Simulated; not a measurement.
# AlNd, LDA with spin-orbit coupling: a self-consistent calculation at fixed positions

Program: an electronic-structure code (development build), plane waves with its own PAW datasets. The cell matches entry 9008801 of the Crystallography Open Database, at 1.049 times its volume per atom.

## Input

Lengths are in Å, energies in eV and positions fractional. Keys for the starting density, mixing and convergence are left out.

```yaml
crystal:
  lattice:
    - [3.789888, 0.0, 0.0]
    - [0.0, 3.789888, 0.0]
    - [0.0, 0.0, 3.789888]
  atoms:
    - { symbol: Al, position: [0.0, 0.0, 0.0] }
    - { symbol: Nd, position: [0.5, 0.5, 0.5], spin: 3, spin_axis: [1.0, 0.0, 0.0] }
kpoints:
  mp_grid: { grid: [5, 5, 5], shift: [0.0, 0.0, 0.0] }
magnetization:
  noncollinear: true
  spin_orbit: true
scf:
  occupations: { method: fermi_dirac }
hamiltonian:
  pseudopotentials: { kind: paw_fr }
  xc: lda
basis:
  ecutwfc: 420
```

## Result

- Free energy: -7664.1386 eV per cell, -3832.0693 eV per atom (its zero depends on the PAW datasets)
- Energy extrapolated to zero smearing: -7663.9847 eV per cell
- Valence electrons: 17
- k-points at the start of the run: 18
- Spin: spinor wavefunctions
- Total spin moment of the cell: about (3.5, 0.0, 0.0) μB

Electrons near each atom are the smooth valence density's integral over a sphere (radii in Å: Al 1.40, Nd 1.40). The spheres may overlap, only waves up to 11 Å⁻¹ are summed, and the values aren't ionic charges. The spin moments are the program's own, under a smooth weight round each atom that overlaps its neighbours', so an atom can show some of a neighbour's spin and they needn't add up to the total.

| Atom | Electrons | Spin moment (x, y, z), μB |
|---|---|---|
| Al 1 | 1.90 | 0.00, 0.00, 0.00 |
| Nd 2 | 11.56 | 3.02, 0.00, 0.00 |

Long-wave Fourier components of the smooth valence density, as its integral over the cell times exp(-iG·r), in electrons:

| h k l | d, Å | Re | Im |
|---|---|---|---|
| 0 0 1 | 3.790 | -7.32 | 0.00 |
| 0 1 0 | 3.790 | -7.32 | 0.00 |
| 1 0 0 | 3.790 | -7.32 | 0.00 |
| 0 1 1 | 2.680 | 5.86 | 0.00 |
| 0 1 -1 | 2.680 | 5.86 | 0.00 |
| 1 0 1 | 2.680 | 5.86 | 0.00 |
| 1 0 -1 | 2.680 | 5.86 | 0.00 |
| 1 1 0 | 2.680 | 5.86 | 0.00 |
| 1 -1 0 | 2.680 | 5.86 | 0.00 |
| 1 1 1 | 2.188 | -4.13 | 0.00 |
| 1 1 -1 | 2.188 | -4.13 | 0.00 |
| 1 -1 1 | 2.188 | -4.13 | 0.00 |
| 1 -1 -1 | 2.188 | -4.13 | 0.00 |
| 0 0 2 | 1.895 | 2.71 | 0.00 |

This state isn't known to be the ground state. An open f shell has many self-consistent states, and a run often ends in a higher one.
